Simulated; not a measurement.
# Pd3S8P2, PBE: a self-consistent calculation at fixed positions

Program: an electronic-structure code (development build), plane waves with its own PAW datasets. The cell is a slab in vacuum. It was generated, and needn't be a real material.

## Input

Lengths are in Å, energies in eV and positions fractional. Keys for the starting density, mixing and convergence are left out.

```yaml
crystal:
  lattice:
    - [6.768756, 0.0, 0.0]
    - [-3.57137, -5.788339, 0.0]
    - [0.0, 0.0, 22.97617292]
  atoms:
    - { symbol: Pd, position: [0.99487, 0.504615, 0.37699878] }
    - { symbol: Pd, position: [0.497073, 0.999875, 0.37310274] }
    - { symbol: Pd, position: [0.508131, 0.489085, 0.36994847] }
    - { symbol: S, position: [0.846329, 0.180965, 0.43170364] }
    - { symbol: S, position: [0.328687, 0.139129, 0.42773098] }
    - { symbol: S, position: [0.85868, 0.69532, 0.42381678] }
    - { symbol: S, position: [0.245159, 0.904959, 0.62029564] }
    - { symbol: S, position: [0.197193, 0.365907, 0.61768723] }
    - { symbol: S, position: [0.697074, 0.871604, 0.63005153] }
    - { symbol: P, position: [0.690327, 0.33524, 0.468479] }
    - { symbol: P, position: [0.401624, 0.68822, 0.58788871] }
    - { symbol: S, position: [0.699871, 0.363054, 0.55503072] }
    - { symbol: S, position: [0.384323, 0.687914, 0.499261] }
kpoints:
  mp_grid: { grid: [3, 3, 1], shift: [0.0, 0.5, 0.0] }
magnetization:
  spin_polarized: false
scf:
  occupations: { method: fermi_dirac }
  lower_state_search: "off"
hamiltonian:
  pseudopotentials: { kind: paw }
  xc: pbe
efield:
  axis: 3
  dipole_correction: true
basis:
  ecutwfc: 420
```

## Result

- Free energy: -29640.4805 eV per cell, -2280.0370 eV per atom (its zero depends on the PAW datasets)
- Energy extrapolated to zero smearing: -29640.2401 eV per cell
- Valence electrons: 112
- k-points at the start of the run: 5
- Spin: not polarised

Electrons near each atom are the smooth valence density's integral over a sphere (radii in Å: Pd 1.40, S 1.32, P 1.39). The spheres may overlap, only waves up to 11 Å⁻¹ are summed, and the values aren't ionic charges.

| Atom | Electrons |
|---|---|
| Pd 1 | 17.34 |
| Pd 2 | 17.23 |
| Pd 3 | 17.11 |
| S 4 | 5.55 |
| S 5 | 5.36 |
| S 6 | 5.35 |
| S 7 | 4.92 |
| S 8 | 5.25 |
| S 9 | 5.29 |
| P 10 | 5.22 |
| P 11 | 5.49 |
| S 12 | 5.29 |
| S 13 | 5.27 |

Long-wave Fourier components of the smooth valence density, as its integral over the cell times exp(-iG·r), in electrons:

| h k l | d, Å | Re | Im |
|---|---|---|---|
| 0 0 1 | 22.976 | -86.6 | -30.0 |
| 0 0 2 | 11.488 | 26.3 | 42.6 |
| 0 0 3 | 7.659 | 32.6 | -31.8 |
| 1 -1 0 | 5.925 | -19.4 | -2.13 |
| 0 1 0 | 5.788 | -16.6 | -0.49 |
| 1 0 0 | 5.761 | -21.6 | 2.34 |
| 0 0 4 | 5.744 | -58.5 | 5.99 |
| 1 -1 1 | 5.737 | 6.88 | 12.6 |
| 1 -1 -1 | 5.737 | 24.1 | -8.39 |
| 0 1 1 | 5.613 | 8.00 | 12.3 |
| 0 1 -1 | 5.613 | 17.7 | -10.1 |
| 1 0 1 | 5.588 | 21.4 | 5.79 |
| 1 0 -1 | 5.588 | 10.5 | -11.1 |
| 1 -1 2 | 5.266 | 6.54 | -16.3 |

This state isn't known to be the ground state.
